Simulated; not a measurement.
# Cd2F4, a composed functional: a self-consistent calculation at fixed positions

Program: an electronic-structure code (development build), plane waves with its own PAW datasets. The cell is a known structure type with other elements put in, at an estimated volume, with no exact symmetry. It was generated, and needn't be a real material.

## Input

Lengths are in Å, energies in eV and positions fractional. Keys for the starting density, mixing and convergence are left out.

```yaml
crystal:
  lattice:
    - [5.12542989, -0.01593582, -0.0104438]
    - [-0.01593582, 5.09837297, -0.00878178]
    - [-0.00695749, -0.00585083, 3.39947637]
  atoms:
    - { symbol: Cd, position: [0.006508, 0.99593, 0.028506] }
    - { symbol: Cd, position: [0.505595, 0.476122, 0.498492] }
    - { symbol: F, position: [0.307371, 0.299974, 0.04059] }
    - { symbol: F, position: [0.197182, 0.81508, 0.526215] }
    - { symbol: F, position: [0.709839, 0.700076, 0.987469] }
    - { symbol: F, position: [0.7895, 0.187909, 0.490595] }
kpoints:
  mp_grid: { grid: [4, 4, 5], shift: [0.0, 0.5, 0.5] }
magnetization:
  spin_polarized: false
scf:
  occupations: { method: cold, width: 0.0133 }
  lower_state_search: "off"
hamiltonian:
  pseudopotentials: { kind: paw }
  xc: { exchange: { b88: 0.66, rpw86: 0.34 }, correlation: lyp }
basis:
  ecutwfc: 420
```

## Result

- Free energy: -19811.8956 eV per cell, -3301.9826 eV per atom (its zero depends on the PAW datasets)
- Energy extrapolated to zero smearing: -19811.8956 eV per cell
- Valence electrons: 68
- k-points at the start of the run: 40
- Spin: not polarised

Electrons near each atom are the smooth valence density's integral over a sphere (radii in Å: Cd 1.40, F 0.96). The spheres may overlap, only waves up to 11 Å⁻¹ are summed, and the values aren't ionic charges.

| Atom | Electrons |
|---|---|
| Cd 1 | 18.76 |
| Cd 2 | 18.73 |
| F 3 | 6.73 |
| F 4 | 6.71 |
| F 5 | 6.70 |
| F 6 | 6.73 |

Long-wave Fourier components of the smooth valence density, as its integral over the cell times exp(-iG·r), in electrons:

| h k l | d, Å | Re | Im |
|---|---|---|---|
| 1 0 0 | 5.125 | -0.20 | 0.29 |
| 0 1 0 | 5.098 | 1.25 | -2.11 |
| 1 -1 0 | 3.626 | 32.2 | -4.85 |
| 1 1 0 | 3.603 | 31.8 | 2.37 |
| 0 0 1 | 3.399 | -0.35 | -3.10 |
| 1 0 -1 | 2.838 | 20.2 | 0.77 |
| 0 1 -1 | 2.833 | 20.9 | 4.17 |
| 1 0 1 | 2.828 | 18.9 | -2.44 |
| 0 1 1 | 2.824 | 15.4 | 0.83 |
| 2 0 0 | 2.563 | 7.56 | -1.64 |
| 0 2 0 | 2.549 | 8.44 | 4.27 |
| 1 -1 -1 | 2.481 | 16.5 | 4.61 |
| 1 -1 1 | 2.479 | 17.5 | -2.17 |
| 1 1 -1 | 2.479 | -18.6 | -0.46 |

This state isn't known to be the ground state.
